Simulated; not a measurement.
# Mn4Ge4Ho4, PBE: a self-consistent calculation at fixed positions

Program: an electronic-structure code (development build), plane waves with its own PAW datasets. The cell matches entry 1533953 of the Crystallography Open Database, at 0.980 times its volume per atom.

## Input

Lengths are in Å, energies in eV and positions fractional. Keys for the starting density, mixing and convergence are left out.

```yaml
crystal:
  lattice:
    - [6.95824, 0.0, 0.0]
    - [0.0, 4.063112, 0.0]
    - [0.0, 0.0, 8.048755]
  atoms:
    - { symbol: Mn, position: [0.134, 0.25, 0.069] }
    - { symbol: Mn, position: [0.366, 0.75, 0.569] }
    - { symbol: Mn, position: [0.634, 0.25, 0.431] }
    - { symbol: Mn, position: [0.866, 0.75, 0.931] }
    - { symbol: Ge, position: [0.262, 0.25, 0.381] }
    - { symbol: Ge, position: [0.238, 0.75, 0.881] }
    - { symbol: Ge, position: [0.762, 0.25, 0.119] }
    - { symbol: Ge, position: [0.738, 0.75, 0.619] }
    - { symbol: Ho, position: [0.033, 0.25, 0.681] }
    - { symbol: Ho, position: [0.467, 0.75, 0.181] }
    - { symbol: Ho, position: [0.533, 0.25, 0.819] }
    - { symbol: Ho, position: [0.967, 0.75, 0.319] }
kpoints:
  mp_grid: { grid: [3, 5, 3], shift: [0.0, 0.5, 0.5] }
magnetization:
  spin_polarized: false
scf:
  occupations: { method: fermi_dirac }
  lower_state_search: "off"
hamiltonian:
  pseudopotentials: { kind: paw }
  xc: pbe
basis:
  ecutwfc: 420
```

## Result

- Free energy: -78045.4801 eV per cell, -6503.7900 eV per atom (its zero depends on the PAW datasets)
- Energy extrapolated to zero smearing: -78043.9827 eV per cell
- Valence electrons: 200
- k-points at the start of the run: 12
- Spin: not polarised

Electrons near each atom are the smooth valence density's integral over a sphere (radii in Å: Mn 1.40, Ge 1.40, Ho 1.40). The spheres may overlap, only waves up to 11 Å⁻¹ are summed, and the values aren't ionic charges.

| Atom | Electrons |
|---|---|
| Mn 1 | 14.36 |
| Mn 2 | 14.36 |
| Mn 3 | 14.36 |
| Mn 4 | 14.36 |
| Ge 5 | 13.12 |
| Ge 6 | 13.12 |
| Ge 7 | 13.12 |
| Ge 8 | 13.12 |
| Ho 9 | 19.00 |
| Ho 10 | 19.00 |
| Ho 11 | 19.00 |
| Ho 12 | 19.00 |

Long-wave Fourier components of the smooth valence density, as its integral over the cell times exp(-iG·r), in electrons:

| h k l | d, Å | Re | Im |
|---|---|---|---|
| 1 0 1 | 5.264 | 5.30 | 0.00 |
| 1 0 -1 | 5.264 | 5.30 | 0.00 |
| 0 0 2 | 4.024 | -6.85 | 0.00 |
| 0 1 1 | 3.627 | 6.70 | 0.00 |
| 0 1 -1 | 3.627 | -6.70 | 0.00 |
| 1 0 2 | 3.484 | 6.66 | 0.00 |
| 1 0 -2 | 3.484 | -6.66 | 0.00 |
| 2 0 0 | 3.479 | 7.86 | 0.00 |
| 1 1 1 | 3.216 | 4.99 | 0.00 |
| 1 1 -1 | 3.216 | 4.99 | 0.00 |
| 1 -1 1 | 3.216 | -4.99 | 0.00 |
| 1 -1 -1 | 3.216 | -4.99 | 0.00 |
| 2 0 1 | 3.193 | 6.80 | 0.00 |
| 2 0 -1 | 3.193 | -6.80 | 0.00 |

This state isn't known to be the ground state.
